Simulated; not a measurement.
# Sc3Ge6, PBE: a self-consistent calculation at fixed positions

Program: an electronic-structure code (development build), plane waves with its own PAW datasets. The cell is a known structure type with other elements put in, then strained and with its atoms displaced. It was generated, and needn't be a real material.

## Input

Lengths are in Å, energies in eV and positions fractional. Keys for the starting density, mixing and convergence are left out.

```yaml
crystal:
  lattice:
    - [2.533864, 4.37244, 0.006387]
    - [-2.498918, 4.352263, 0.000575]
    - [0.007936, 0.005489, 6.891541]
  atoms:
    - { symbol: Sc, position: [0.571234, 0.462462, 0.512449] }
    - { symbol: Sc, position: [0.452416, 0.041025, 0.872053] }
    - { symbol: Sc, position: [0.026879, 0.511167, 0.196861] }
    - { symbol: Ge, position: [0.138661, 0.235566, 0.566408] }
    - { symbol: Ge, position: [0.884116, 0.290031, 0.843775] }
    - { symbol: Ge, position: [0.57979, 0.154868, 0.239338] }
    - { symbol: Ge, position: [0.788038, 0.899269, 0.532698] }
    - { symbol: Ge, position: [0.12042, 0.661619, 0.834652] }
    - { symbol: Ge, position: [0.332523, 0.838228, 0.170403] }
kpoints:
  mp_grid: { grid: [4, 4, 3], shift: [0.0, 0.0, 0.0] }
magnetization:
  spin_polarized: false
scf:
  occupations: { method: fermi_dirac }
  lower_state_search: "off"
hamiltonian:
  pseudopotentials: { kind: paw }
  xc: pbe
basis:
  ecutwfc: 420
```

## Result

- Free energy: -32177.4094 eV per cell, -3575.2677 eV per atom (its zero depends on the PAW datasets)
- Energy extrapolated to zero smearing: -32177.3306 eV per cell
- Valence electrons: 117
- k-points at the start of the run: 26
- Spin: not polarised

Electrons near each atom are the smooth valence density's integral over a sphere (radii in Å: Sc 1.40, Ge 1.40). The spheres may overlap, only waves up to 11 Å⁻¹ are summed, and the values aren't ionic charges.

| Atom | Electrons |
|---|---|
| Sc 1 | 10.00 |
| Sc 2 | 10.02 |
| Sc 3 | 9.78 |
| Ge 4 | 13.31 |
| Ge 5 | 13.26 |
| Ge 6 | 13.37 |
| Ge 7 | 13.23 |
| Ge 8 | 13.09 |
| Ge 9 | 13.06 |

Long-wave Fourier components of the smooth valence density, as its integral over the cell times exp(-iG·r), in electrons:

| h k l | d, Å | Re | Im |
|---|---|---|---|
| 0 0 1 | 6.891 | -3.38 | 4.07 |
| 1 0 0 | 4.375 | 4.02 | -2.59 |
| 1 1 0 | 4.362 | -8.69 | 4.73 |
| 0 1 0 | 4.344 | 5.69 | -9.30 |
| 1 0 1 | 3.698 | -0.74 | 6.39 |
| 1 0 -1 | 3.689 | 1.89 | -30.1 |
| 1 1 1 | 3.688 | 6.73 | -4.01 |
| 1 1 -1 | 3.683 | -2.06 | -5.18 |
| 0 1 -1 | 3.677 | -5.82 | 11.1 |
| 0 1 1 | 3.673 | 4.21 | 2.52 |
| 0 0 2 | 3.446 | -7.20 | -1.71 |
| 1 0 2 | 2.711 | -5.22 | 11.0 |
| 1 1 2 | 2.706 | -7.63 | 0.00 |
| 1 0 -2 | 2.703 | 7.29 | 3.97 |

This state isn't known to be the ground state.
